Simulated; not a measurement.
# O6Ba2Hg2, Hartree-Fock: a self-consistent calculation at fixed positions

Program: an electronic-structure code (development build), plane waves with its own PAW datasets. The cell is a known structure type with other elements put in, at an estimated volume. It was generated, and needn't be a real material.

## Input

Lengths are in Å, energies in eV and positions fractional. Keys for the starting density, mixing and convergence are left out.

```yaml
crystal:
  lattice:
    - [1.840121, 3.187178, 0.0]
    - [-1.840121, 3.187178, 0.0]
    - [0.0, 0.0, 13.385629]
  atoms:
    - { symbol: O, position: [0.3333, 0.3334, 0.0861] }
    - { symbol: O, position: [0.6666, 0.6667, 0.5861] }
    - { symbol: O, position: [0.3333, 0.3334, 0.4139] }
    - { symbol: O, position: [0.6667, 0.6667, 0.9139] }
    - { symbol: O, position: [0.0, 0.0, 0.25] }
    - { symbol: O, position: [0.0, 0.0, 0.75] }
    - { symbol: Ba, position: [0.3333, 0.3334, 0.25] }
    - { symbol: Ba, position: [0.6666, 0.6667, 0.75] }
    - { symbol: Hg, position: [0.0, 0.0, 0.0] }
    - { symbol: Hg, position: [0.0, 0.0, 0.5] }
kpoints:
  mp_grid: { grid: [3, 3, 1], shift: [0, 0, 0] }
magnetization:
  spin_polarized: false
scf:
  occupations: { method: fermi_dirac }
hamiltonian:
  pseudopotentials: { kind: paw }
  xc: hf
basis:
  ecutwfc: 420
```

## Result

The hybrid ran on the mesh above. Its free energy and density were then corrected to a 6×6×2 mesh, by adding the change that a PBE run showed between the two meshes.

- Free energy: -42460.2944 eV per cell, -4246.0294 eV per atom (its zero depends on the PAW datasets)
- Valence electrons: 96
- k-points at the start of the run: 5
- Spin: not polarised

Electrons near each atom are the smooth valence density's integral over a sphere (radii in Å: O 0.95, Ba 1.40, Hg 1.40). The spheres may overlap, only waves up to 11 Å⁻¹ are summed, and the values aren't ionic charges.

| Atom | Electrons |
|---|---|
| O 1 | 5.61 |
| O 2 | 5.61 |
| O 3 | 5.61 |
| O 4 | 5.61 |
| O 5 | 5.91 |
| O 6 | 5.91 |
| Ba 7 | 7.90 |
| Ba 8 | 7.90 |
| Hg 9 | 18.26 |
| Hg 10 | 18.25 |

Long-wave Fourier components of the smooth valence density, as its integral over the cell times exp(-iG·r), in electrons:

| h k l | d, Å | Re | Im |
|---|---|---|---|
| 0 0 2 | 6.693 | 19.4 | 0.00 |
| 0 0 4 | 3.346 | 34.2 | 0.00 |
| 0 1 0 | 3.187 | 22.7 | 0.00 |
| 1 0 0 | 3.187 | 22.7 | 0.00 |
| 1 1 0 | 3.187 | 22.7 | 0.00 |
| 0 1 1 | 3.100 | -14.5 | 0.00 |
| 0 1 -1 | 3.100 | 14.5 | 0.00 |
| 1 0 1 | 3.100 | -14.5 | 0.00 |
| 1 0 -1 | 3.100 | 14.5 | 0.00 |
| 1 1 1 | 3.100 | 14.5 | 0.00 |
| 1 1 -1 | 3.100 | -14.5 | 0.00 |
| 0 1 2 | 2.878 | 14.2 | 0.00 |
| 0 1 -2 | 2.878 | 14.2 | 0.00 |
| 1 0 2 | 2.878 | 14.2 | 0.00 |

This state isn't known to be the ground state.
